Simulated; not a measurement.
# TiB7N8, r2SCAN +U: a self-consistent calculation at fixed positions

Program: an electronic-structure code (development build), plane waves with its own PAW datasets. The cell is a crystal's, with a point defect. It was generated, and needn't be a real material.

## Input

Lengths are in Å, energies in eV and positions fractional. Keys for the starting density, mixing and convergence are left out.

```yaml
crystal:
  lattice:
    - [0.0, 3.64423338, 3.64423338]
    - [3.64423338, 0.0, 3.64423338]
    - [3.64423338, 3.64423338, 0.0]
  atoms:
    - { symbol: Ti, position: [0.0, 0.0, 0.0], spin: 2.0 }
    - { symbol: B, position: [0.0, 0.0, 0.5] }
    - { symbol: B, position: [0.0, 0.5, 0.0] }
    - { symbol: B, position: [0.0, 0.5, 0.5] }
    - { symbol: B, position: [0.5, 0.0, 0.0] }
    - { symbol: B, position: [0.5, 0.0, 0.5] }
    - { symbol: B, position: [0.5, 0.5, 0.0] }
    - { symbol: B, position: [0.5, 0.5, 0.5] }
    - { symbol: "N", position: [0.126426396, 0.126426396, 0.126426396] }
    - { symbol: "N", position: [0.126426396, 0.126426396, 0.620720811] }
    - { symbol: "N", position: [0.126426396, 0.620720811, 0.126426396] }
    - { symbol: "N", position: [0.125, 0.625, 0.625] }
    - { symbol: "N", position: [0.620720811, 0.126426396, 0.126426396] }
    - { symbol: "N", position: [0.625, 0.125, 0.625] }
    - { symbol: "N", position: [0.625, 0.625, 0.125] }
    - { symbol: "N", position: [0.625, 0.625, 0.625] }
kpoints:
  mp_grid: { grid: [4, 4, 4], shift: [0.0, 0.0, 0.0] }
magnetization:
  spin_polarized: true
scf:
  occupations: { method: fermi_dirac }
hamiltonian:
  pseudopotentials: { kind: paw }
  xc: r2scan
  hubbard:
    projectors: all-electron-ortho-atomic
    sites: [{ species: Ti, l: d, u_eff: 2.51 }]
basis:
  ecutwfc: 500
total_charge: -1
```

## Result

- Free energy: -6666.4219 eV per cell, -416.6514 eV per atom (its zero depends on the PAW datasets)
- Energy extrapolated to zero smearing: -6666.3850 eV per cell
- Valence electrons: 74
- k-points at the start of the run: 8
- Spin: collinear
- Total spin moment of the cell: about 1.4 μB

Electrons near each atom are the smooth valence density's integral over a sphere (radii in Å: Ti 1.40, B 1.15, N 1.02). The spheres may overlap, only waves up to 11 Å⁻¹ are summed, and the values aren't ionic charges. The spin moments are the program's own, from other spheres that don't overlap.

| Atom | Electrons | Spin moment, μB |
|---|---|---|
| Ti 1 | 16.08 | 0.51 |
| B 2 | 4.29 | 0.03 |
| B 3 | 4.29 | 0.03 |
| B 4 | 4.29 | 0.03 |
| B 5 | 4.29 | 0.03 |
| B 6 | 4.29 | 0.03 |
| B 7 | 4.29 | 0.03 |
| B 8 | 4.22 | 0.00 |
| N 9 | 5.84 | -0.01 |
| N 10 | 5.84 | -0.01 |
| N 11 | 5.84 | -0.01 |
| N 12 | 5.53 | 0.00 |
| N 13 | 5.84 | -0.01 |
| N 14 | 5.53 | 0.00 |
| N 15 | 5.53 | 0.00 |
| N 16 | 5.53 | 0.00 |

Eigenvalues of the Hubbard occupation matrices (spin up; spin down):

- Ti 1 3d: 0.34 0.34 0.34 0.59 0.59; 0.11 0.11 0.32 0.32 0.32

Long-wave Fourier components of the smooth valence density, as its integral over the cell times exp(-iG·r), in electrons:

| h k l | d, Å | Re | Im |
|---|---|---|---|
| 0 1 0 | 4.208 | 7.33 | -0.29 |
| 1 0 0 | 4.208 | 7.33 | -0.29 |
| 1 1 1 | 4.208 | 7.33 | 0.29 |
| 0 0 1 | 4.208 | 7.33 | -0.29 |
| 1 1 0 | 3.644 | 6.66 | 0.00 |
| 0 1 1 | 3.644 | 6.66 | 0.00 |
| 1 0 1 | 3.644 | 6.66 | 0.00 |
| 1 2 1 | 2.577 | 5.76 | 0.00 |
| 1 -1 0 | 2.577 | 5.76 | 0.00 |
| 2 1 1 | 2.577 | 5.76 | 0.00 |
| 0 1 -1 | 2.577 | 5.76 | 0.00 |
| 1 0 -1 | 2.577 | 5.76 | 0.00 |
| 1 1 2 | 2.577 | 5.76 | 0.00 |
| 2 2 1 | 2.198 | 4.92 | 0.02 |

This state isn't known to be the ground state.
